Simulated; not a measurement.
# Br4Be2ClRb, PBE: a self-consistent calculation at fixed positions

Program: an electronic-structure code (development build), plane waves with its own PAW datasets. The cell is a crystal's, with a point defect. It was generated, and needn't be a real material.

## Input

Lengths are in Å, energies in eV and positions fractional. Keys for the starting density, mixing and convergence are left out.

```yaml
crystal:
  lattice:
    - [4.880625, 2.888936, -0.007983]
    - [4.911191, -2.864028, -0.040419]
    - [0.168067, -0.083905, -7.385483]
  atoms:
    - { symbol: Br, position: [0.315695, 0.320531, 0.191451] }
    - { symbol: Br, position: [0.57738, 0.920133, 0.490667] }
    - { symbol: Be, position: [0.723847, 0.598654, 0.585] }
    - { symbol: Br, position: [0.658993, 0.669647, 0.822553] }
    - { symbol: Br, position: [0.030539, 0.362484, 0.53737] }
    - { symbol: Be, position: [0.36563, 0.269922, 0.43078] }
    - { symbol: Cl, position: [0.472919, 0.475484, 0.515187] }
    - { symbol: Rb, position: [0.002913, 0.983661, 0.007375] }
kpoints:
  mp_grid: { grid: [4, 4, 3], shift: [0.0, 0.5, 0.0] }
magnetization:
  spin_polarized: false
scf:
  occupations: { method: fermi_dirac }
  lower_state_search: "off"
hamiltonian:
  pseudopotentials: { kind: paw }
  xc: pbe
basis:
  ecutwfc: 420
```

## Result

- Free energy: -15664.4022 eV per cell, -1958.0503 eV per atom (its zero depends on the PAW datasets)
- Energy extrapolated to zero smearing: -15664.4022 eV per cell
- Valence electrons: 48
- k-points at the start of the run: 24
- Spin: not polarised

Electrons near each atom are the smooth valence density's integral over a sphere (radii in Å: Br 1.40, Be 1.31, Cl 1.28, Rb 1.40). The spheres may overlap, only waves up to 11 Å⁻¹ are summed, and the values aren't ionic charges.

| Atom | Electrons |
|---|---|
| Br 1 | 6.40 |
| Br 2 | 6.73 |
| Be 3 | 4.93 |
| Br 4 | 6.41 |
| Br 5 | 6.72 |
| Be 6 | 4.84 |
| Cl 7 | 6.60 |
| Rb 8 | 7.44 |

Long-wave Fourier components of the smooth valence density, as its integral over the cell times exp(-iG·r), in electrons:

| h k l | d, Å | Re | Im |
|---|---|---|---|
| 0 0 1 | 7.384 | -8.51 | 1.22 |
| 0 1 0 | 4.964 | -3.81 | -2.27 |
| 1 0 0 | 4.954 | -4.41 | 0.30 |
| 1 1 0 | 4.894 | -4.66 | -1.77 |
| 0 1 1 | 4.176 | 1.56 | 0.99 |
| 1 1 1 | 4.132 | 15.9 | 1.74 |
| 1 0 -1 | 4.115 | 16.8 | -0.76 |
| 1 0 1 | 4.113 | 1.57 | -0.28 |
| 0 1 -1 | 4.066 | 15.4 | 5.22 |
| 1 1 -1 | 4.029 | -0.18 | 0.66 |
| 0 0 2 | 3.692 | 12.7 | -2.27 |
| 0 1 2 | 3.004 | -1.18 | 1.03 |
| 1 1 2 | 2.987 | 6.54 | -0.41 |
| 1 0 -2 | 2.961 | 5.57 | 2.71 |

This state isn't known to be the ground state.
